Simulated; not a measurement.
# PbPd3, r2SCAN: a self-consistent calculation at fixed positions

Program: an electronic-structure code (development build), plane waves with its own PAW datasets. The system is an isolated atom, molecule or cluster in a periodic box.

## Input

Lengths are in Å, energies in eV and positions fractional. Keys for the starting density, mixing and convergence are left out.

```yaml
crystal:
  lattice:
    - [14.521598, 0.0, 0.0]
    - [0.0, 14.521598, 0.0]
    - [0.0, 0.0, 14.521598]
  atoms:
    - { symbol: Pb, position: [0.5, 0.5, 0.5] }
    - { symbol: Pd, position: [0.391857072, 0.608142928, 0.391857072] }
    - { symbol: Pd, position: [0.608142928, 0.391857072, 0.608142928] }
    - { symbol: Pd, position: [0.391857072, 0.391857072, 0.608142928] }
kpoints:
  mp_grid: { grid: [1, 1, 1], shift: [0.0, 0.0, 0.0] }
magnetization:
  spin_polarized: false
scf:
  occupations: { method: fermi_dirac, width: 0.0249 }
  lower_state_search: "off"
hamiltonian:
  pseudopotentials: { kind: paw }
  xc: r2scan
basis:
  ecutwfc: 500
```

## Result

- Free energy: -32869.5111 eV per cell, -8217.3778 eV per atom (its zero depends on the PAW datasets)
- Energy extrapolated to zero smearing: -32869.5111 eV per cell
- Valence electrons: 68
- k-points at the start of the run: 1
- Spin: not polarised

Electrons near each atom are the smooth valence density's integral over a sphere (radii in Å: Pb 1.40, Pd 1.40). The spheres may overlap, only waves up to 11 Å⁻¹ are summed, and the values aren't ionic charges.

| Atom | Electrons |
|---|---|
| Pb 1 | 11.95 |
| Pd 2 | 17.05 |
| Pd 3 | 17.03 |
| Pd 4 | 17.03 |

Long-wave Fourier components of the smooth valence density, as its integral over the cell times exp(-iG·r), in electrons:

| h k l | d, Å | Re | Im |
|---|---|---|---|
| 0 0 1 | 14.522 | -54.7 | 11.1 |
| 0 1 0 | 14.522 | -54.7 | -11.1 |
| 1 0 0 | 14.522 | -54.8 | -11.1 |
| 0 1 1 | 10.268 | 65.0 | 0.00 |
| 0 1 -1 | 10.268 | 24.1 | 16.9 |
| 1 0 1 | 10.268 | 37.8 | -0.04 |
| 1 0 -1 | 10.268 | 51.4 | 17.0 |
| 1 1 0 | 10.268 | 51.4 | 17.0 |
| 1 -1 0 | 10.268 | 37.8 | -0.04 |
| 1 1 1 | 8.384 | -52.3 | -10.6 |
| 1 1 -1 | 8.384 | -31.4 | -15.3 |
| 1 -1 1 | 8.384 | -10.6 | 10.6 |
| 1 -1 -1 | 8.384 | -52.3 | -10.6 |
| 0 0 2 | 7.261 | 22.9 | -16.2 |

This state isn't known to be the ground state.
